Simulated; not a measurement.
# Br2O4Sr2Bi2, PBE: a self-consistent calculation at fixed positions

Program: an electronic-structure code (development build), plane waves with its own PAW datasets. The cell is a known structure type with other elements put in, then strained and with its atoms displaced. It was generated, and needn't be a real material.

## Input

Lengths are in Å, energies in eV and positions fractional. Keys for the starting density, mixing and convergence are left out.

```yaml
crystal:
  lattice:
    - [5.764147, 0.024582, -0.07302]
    - [2.853745, -6.786086, -0.090837]
    - [0.071329, -0.046051, -5.40508]
  atoms:
    - { symbol: Br, position: [0.742551, 0.510193, 0.755697] }
    - { symbol: Br, position: [0.249063, 0.483808, 0.252441] }
    - { symbol: O, position: [0.243705, 0.996471, 0.999845] }
    - { symbol: O, position: [0.747429, 0.998662, 0.501128] }
    - { symbol: O, position: [0.747757, 0.002849, 0.007601] }
    - { symbol: O, position: [0.250061, 0.998352, 0.490565] }
    - { symbol: Sr, position: [0.416118, 0.183931, 0.743345] }
    - { symbol: Sr, position: [0.604147, 0.808955, 0.253689] }
    - { symbol: Bi, position: [0.077271, 0.849849, 0.745453] }
    - { symbol: Bi, position: [0.926391, 0.139709, 0.255355] }
kpoints:
  mp_grid: { grid: [4, 3, 4], shift: [0.0, 0.0, 0.5] }
magnetization:
  spin_polarized: false
scf:
  occupations: { method: fermi_dirac }
  lower_state_search: "off"
hamiltonian:
  pseudopotentials: { kind: paw }
  xc: pbe
basis:
  ecutwfc: 420
```

## Result

- Free energy: -39726.2204 eV per cell, -3972.6220 eV per atom (its zero depends on the PAW datasets)
- Energy extrapolated to zero smearing: -39726.2204 eV per cell
- Valence electrons: 88
- k-points at the start of the run: 24
- Spin: not polarised

Electrons near each atom are the smooth valence density's integral over a sphere (radii in Å: Br 1.40, O 0.95, Sr 1.40, Bi 1.40). The spheres may overlap, only waves up to 11 Å⁻¹ are summed, and the values aren't ionic charges.

| Atom | Electrons |
|---|---|
| Br 1 | 6.08 |
| Br 2 | 6.08 |
| O 3 | 5.70 |
| O 4 | 5.74 |
| O 5 | 5.71 |
| O 6 | 5.72 |
| Sr 7 | 8.20 |
| Sr 8 | 8.21 |
| Bi 9 | 12.79 |
| Bi 10 | 12.90 |

Long-wave Fourier components of the smooth valence density, as the integral over the cell of the density times exp(-iG·r), in electrons:

| h k l | d, Å | Re | Im |
|---|---|---|---|
| 0 1 0 | 6.798 | 33.1 | 0.55 |
| 0 0 1 | 5.403 | -1.07 | -0.58 |
| 1 0 0 | 5.322 | 8.30 | 0.56 |
| 1 1 0 | 5.289 | 8.40 | 0.92 |
| 0 1 1 | 4.264 | -5.93 | -0.73 |
| 0 1 -1 | 4.196 | 4.66 | 0.88 |
| 1 1 1 | 3.838 | -6.48 | 0.18 |
| 1 0 1 | 3.825 | 7.13 | -0.51 |
| 1 0 -1 | 3.759 | -7.10 | 0.95 |
| 1 1 -1 | 3.724 | 6.83 | -0.71 |
| 1 -1 0 | 3.577 | 6.01 | -0.31 |
| 1 2 0 | 3.547 | 7.52 | 0.25 |
| 0 2 0 | 3.399 | 14.5 | -0.15 |
| 1 2 1 | 3.006 | -30.1 | -0.93 |

This state isn't known to be the ground state.
